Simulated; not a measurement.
# TeCu2Na2O6, r2SCAN: a self-consistent calculation at fixed positions

Program: an electronic-structure code (development build), plane waves with its own PAW datasets. The cell is strained, with displaced atoms. It was generated, and needn't be a real material. It carries a charge of +2 e.

## Input

Lengths are in Å, energies in eV and positions fractional. Keys for the starting density, mixing and convergence are left out.

```yaml
crystal:
  lattice:
    - [2.785359, 4.354864, 0.079468]
    - [2.88225, -4.418593, -0.047189]
    - [2.343768, -0.106059, -5.306869]
  atoms:
    - { symbol: Te, position: [0.031147, 0.000686, 0.999144] }
    - { symbol: Cu, position: [0.657927, 0.332664, 0.989148] }
    - { symbol: Cu, position: [0.347494, 0.678385, 0.996097] }
    - { symbol: Na, position: [0.199602, 0.835945, 0.520882] }
    - { symbol: Na, position: [0.855554, 0.196956, 0.504392] }
    - { symbol: O, position: [0.377236, 0.038603, 0.796769] }
    - { symbol: O, position: [0.980448, 0.662894, 0.209823] }
    - { symbol: O, position: [0.679696, 0.991757, 0.194475] }
    - { symbol: O, position: [0.02047, 0.374587, 0.766212] }
    - { symbol: O, position: [0.7554, 0.767678, 0.83825] }
    - { symbol: O, position: [0.229149, 0.251941, 0.147479] }
kpoints:
  mp_grid: { grid: [4, 4, 4], shift: [0.0, 0.5, 0.0] }
magnetization:
  spin_polarized: false
scf:
  occupations: { method: fermi_dirac }
  lower_state_search: "off"
hamiltonian:
  pseudopotentials: { kind: paw }
  xc: r2scan
total_charge: 2
basis:
  ecutwfc: 500
```

## Result

- Free energy: -26657.2908 eV per cell, -2423.3901 eV per atom (its zero depends on the PAW datasets)
- Energy extrapolated to zero smearing: -26657.2301 eV per cell
- Valence electrons: 106
- k-points at the start of the run: 32
- Spin: not polarised

Electrons near each atom are the smooth valence density's integral over a sphere (radii in Å: Te 1.40, Cu 1.40, Na 1.40, O 0.95). The spheres may overlap, only waves up to 11 Å⁻¹ are summed, and the values aren't ionic charges.

| Atom | Electrons |
|---|---|
| Te 1 | 15.57 |
| Cu 2 | 18.61 |
| Cu 3 | 18.82 |
| Na 4 | 8.41 |
| Na 5 | 8.49 |
| O 6 | 5.74 |
| O 7 | 5.76 |
| O 8 | 5.62 |
| O 9 | 5.55 |
| O 10 | 5.64 |
| O 11 | 5.78 |

Long-wave Fourier components of the smooth valence density, as the integral over the cell of the density times exp(-iG·r), in electrons:

| h k l | d, Å | Re | Im |
|---|---|---|---|
| 0 0 1 | 5.318 | 42.5 | 3.40 |
| 0 1 0 | 4.488 | 7.33 | -0.43 |
| 1 0 0 | 4.454 | 5.53 | -2.04 |
| 1 -1 0 | 4.385 | -12.8 | -0.91 |
| 0 1 1 | 4.268 | -6.50 | 0.64 |
| 1 0 1 | 4.145 | -12.5 | -2.59 |
| 1 -1 -1 | 3.433 | 5.81 | 0.21 |
| 1 -1 1 | 3.335 | 8.41 | -5.24 |
| 1 0 -1 | 2.971 | -13.5 | 1.52 |
| 0 1 -1 | 2.948 | -8.37 | 1.62 |
| 1 1 1 | 2.820 | 26.8 | 1.39 |
| 0 1 2 | 2.764 | -3.55 | -2.10 |
| 1 0 2 | 2.705 | -10.7 | -7.48 |
| 0 0 2 | 2.659 | 30.7 | -1.20 |

This state isn't known to be the ground state.
